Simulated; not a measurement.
# Li4H4Rh, revPBE: a self-consistent calculation at fixed positions

Program: an electronic-structure code (development build), plane waves with its own PAW datasets. The cell matches entry 4344313 of the Crystallography Open Database, at 0.986 times its volume per atom.

## Input

Lengths are in Å, energies in eV and positions fractional. Keys for the starting density, mixing and convergence are left out.

```yaml
crystal:
  lattice:
    - [0.0, 0.0, 4.094073]
    - [3.154417, -3.154417, 2.047036]
    - [3.154417, 3.154417, -2.047036]
  atoms:
    - { symbol: Li, position: [0.211, 0.184, 0.606] }
    - { symbol: Li, position: [0.395, 0.394, 0.184] }
    - { symbol: Li, position: [0.789, 0.816, 0.394] }
    - { symbol: Li, position: [0.605, 0.606, 0.816] }
    - { symbol: H, position: [0.292, 0.774, 0.358] }
    - { symbol: H, position: [0.066, 0.642, 0.774] }
    - { symbol: H, position: [0.708, 0.226, 0.642] }
    - { symbol: H, position: [0.934, 0.358, 0.226] }
    - { symbol: Rh, position: [0.0, 0.0, 0.0] }
kpoints:
  mp_grid: { grid: [5, 4, 4], shift: [0.5, 0.0, 0.0] }
magnetization:
  spin_polarized: false
scf:
  occupations: { method: fermi_dirac, width: 0.0107 }
  lower_state_search: "off"
hamiltonian:
  pseudopotentials: { kind: paw }
  xc: revpbe
basis:
  ecutwfc: 420
```

## Result

- Free energy: -7296.1104 eV per cell, -810.6789 eV per atom (its zero depends on the PAW datasets)
- Energy extrapolated to zero smearing: -7296.1101 eV per cell
- Valence electrons: 33
- k-points at the start of the run: 42
- Spin: not polarised

Electrons near each atom are the smooth valence density's integral over a sphere (radii in Å: Li 1.40, H 0.66, Rh 1.40). The spheres may overlap, only waves up to 11 Å⁻¹ are summed, and the values aren't ionic charges.

| Atom | Electrons |
|---|---|
| Li 1 | 2.87 |
| Li 2 | 2.87 |
| Li 3 | 2.87 |
| Li 4 | 2.87 |
| H 5 | 0.66 |
| H 6 | 0.66 |
| H 7 | 0.66 |
| H 8 | 0.66 |
| Rh 9 | 16.22 |

Long-wave Fourier components of the smooth valence density, as its integral over the cell times exp(-iG·r), in electrons:

| h k l | d, Å | Re | Im |
|---|---|---|---|
| 0 0 1 | 4.461 | 11.2 | 0.00 |
| 0 1 0 | 4.461 | 11.2 | 0.00 |
| 1 0 0 | 3.434 | 10.6 | 0.00 |
| 1 0 -1 | 3.434 | 10.6 | 0.00 |
| 1 1 0 | 3.434 | 10.6 | 0.00 |
| 1 1 -1 | 3.434 | 10.6 | 0.00 |
| 0 1 1 | 3.154 | 8.50 | 0.00 |
| 0 1 -1 | 3.154 | 8.50 | 0.00 |
| 1 0 1 | 2.323 | 6.51 | 0.00 |
| 1 0 -2 | 2.323 | 12.5 | 0.00 |
| 1 1 1 | 2.323 | 12.5 | 0.00 |
| 1 1 -2 | 2.323 | 6.51 | 0.00 |
| 1 2 0 | 2.323 | 6.51 | 0.00 |
| 1 2 -1 | 2.323 | 12.5 | 0.00 |

This state isn't known to be the ground state.
